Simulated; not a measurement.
# N2Cu4, r2SCAN50: a self-consistent calculation at fixed positions

Program: an electronic-structure code (development build), plane waves with its own PAW datasets. The cell is a known structure type with other elements put in, at an estimated volume. It was generated, and needn't be a real material.

## Input

Lengths are in Å, energies in eV and positions fractional. Keys for the starting density, mixing and convergence are left out.

```yaml
crystal:
  lattice:
    - [0.0, 3.97911645, 3.97911645]
    - [3.97911645, 0.0, 3.97911645]
    - [3.97911645, 3.97911645, 0.0]
  atoms:
    - { symbol: "N", position: [0.0, 0.0, 0.0], spin: 0.0 }
    - { symbol: "N", position: [0.25, 0.25, 0.25], spin: 0.0 }
    - { symbol: Cu, position: [0.125, 0.125, 0.125], spin: 1.0 }
    - { symbol: Cu, position: [0.625, 0.125, 0.125], spin: -1.0 }
    - { symbol: Cu, position: [0.125, 0.125, 0.625], spin: 1.0 }
    - { symbol: Cu, position: [0.125, 0.625, 0.125], spin: -1.0 }
kpoints:
  mp_grid: { grid: [4, 4, 4], shift: [0, 0, 0] }
magnetization:
  spin_polarized: true
scf:
  occupations: { method: fermi_dirac, width: 0.0209 }
hamiltonian:
  pseudopotentials: { kind: paw }
  xc: r2scan50
basis:
  ecutwfc: 500
```

## Result

- Free energy: -27271.4815 eV per cell, -4545.2469 eV per atom (its zero depends on the PAW datasets)
- Energy extrapolated to zero smearing: -27271.4815 eV per cell
- Valence electrons: 86
- k-points at the start of the run: 18
- Spin: collinear
- Total spin moment of the cell: about 2.0 μB

Electrons near each atom are the smooth valence density's integral over a sphere (radii in Å: N 1.02, Cu 1.40). The spheres may overlap, only waves up to 11 Å⁻¹ are summed, and the values aren't ionic charges. The spin moments are the program's own, from other spheres that don't overlap.

| Atom | Electrons | Spin moment, μB |
|---|---|---|
| N 1 | 5.54 | 0.13 |
| N 2 | 5.54 | 0.13 |
| Cu 3 | 19.39 | 0.73 |
| Cu 4 | 19.63 | 0.04 |
| Cu 5 | 19.39 | 0.73 |
| Cu 6 | 19.63 | 0.04 |

Long-wave Fourier components of the smooth valence density, as its integral over the cell times exp(-iG·r), in electrons:

| h k l | d, Å | Re | Im |
|---|---|---|---|
| 0 1 0 | 4.595 | 27.8 | -27.8 |
| 1 0 0 | 4.595 | 27.8 | -27.8 |
| 1 1 1 | 4.595 | 28.2 | 28.2 |
| 0 0 1 | 4.595 | 28.2 | -28.2 |
| 1 1 0 | 3.979 | 0.00 | 0.41 |
| 0 1 -1 | 2.814 | 6.70 | 0.00 |
| 1 0 -1 | 2.814 | 6.59 | 0.00 |
| 1 2 1 | 2.814 | 6.59 | 0.00 |
| 1 -1 0 | 2.814 | 6.27 | 0.00 |
| 2 1 1 | 2.814 | 6.70 | 0.00 |
| 1 1 2 | 2.814 | 7.00 | 0.00 |
| 0 2 1 | 2.400 | -15.7 | -15.7 |
| 1 2 0 | 2.400 | -15.5 | -15.5 |
| 1 -1 1 | 2.400 | -15.6 | 15.6 |

This state isn't known to be the ground state.
